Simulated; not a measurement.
# TiI2, a composed functional: a self-consistent calculation at fixed positions

Program: an electronic-structure code (development build), plane waves with its own PAW datasets. The cell is a known structure type with other elements put in, at an estimated volume. It was generated, and needn't be a real material.

## Input

Lengths are in Å, energies in eV and positions fractional. Keys for the starting density, mixing and convergence are left out.

```yaml
crystal:
  lattice:
    - [2.030904, 3.517628, 0.0]
    - [-2.030904, 3.517628, 0.0]
    - [0.0, 0.0, 6.820965]
  atoms:
    - { symbol: Ti, position: [0.0, 0.0, 0.0] }
    - { symbol: I, position: [0.33333, 0.33334, 0.25] }
    - { symbol: I, position: [0.66667, 0.66666, 0.75] }
kpoints:
  mp_grid: { grid: [5, 5, 3], shift: [0.0, 0.0, 0.0] }
magnetization:
  spin_polarized: false
scf:
  occupations: { method: fermi_dirac }
  lower_state_search: "off"
hamiltonian:
  pseudopotentials: { kind: paw }
  xc: { exchange: r2scan, correlation: pbesol }
basis:
  ecutwfc: 500
```

## Result

- Free energy: -17585.6524 eV per cell, -5861.8841 eV per atom (its zero depends on the PAW datasets)
- Energy extrapolated to zero smearing: -17585.5795 eV per cell
- Valence electrons: 46
- k-points at the start of the run: 12
- Spin: not polarised

Electrons near each atom are the smooth valence density's integral over a sphere (radii in Å: Ti 1.40, I 1.40). The spheres may overlap, only waves up to 11 Å⁻¹ are summed, and the values aren't ionic charges.

| Atom | Electrons |
|---|---|
| Ti 1 | 10.61 |
| I 2 | 15.16 |
| I 3 | 15.16 |

Long-wave Fourier components of the smooth valence density, as its integral over the cell times exp(-iG·r), in electrons:

| h k l | d, Å | Re | Im |
|---|---|---|---|
| 0 0 1 | 6.821 | 10.6 | 0.00 |
| 1 1 0 | 3.518 | -3.32 | 0.00 |
| 0 1 0 | 3.518 | -3.32 | 0.00 |
| 1 0 0 | 3.518 | -3.32 | 0.00 |
| 0 0 2 | 3.410 | -14.5 | 0.00 |
| 1 1 1 | 3.126 | 25.6 | 0.00 |
| 1 1 -1 | 3.126 | -10.7 | 0.00 |
| 0 1 1 | 3.126 | -10.7 | 0.00 |
| 0 1 -1 | 3.126 | 25.6 | 0.00 |
| 1 0 1 | 3.126 | -10.7 | 0.00 |
| 1 0 -1 | 3.126 | 25.6 | 0.00 |
| 1 1 2 | 2.449 | 14.4 | 0.00 |
| 1 1 -2 | 2.449 | 14.3 | 0.00 |
| 0 1 2 | 2.449 | 14.3 | 0.00 |

This state isn't known to be the ground state.
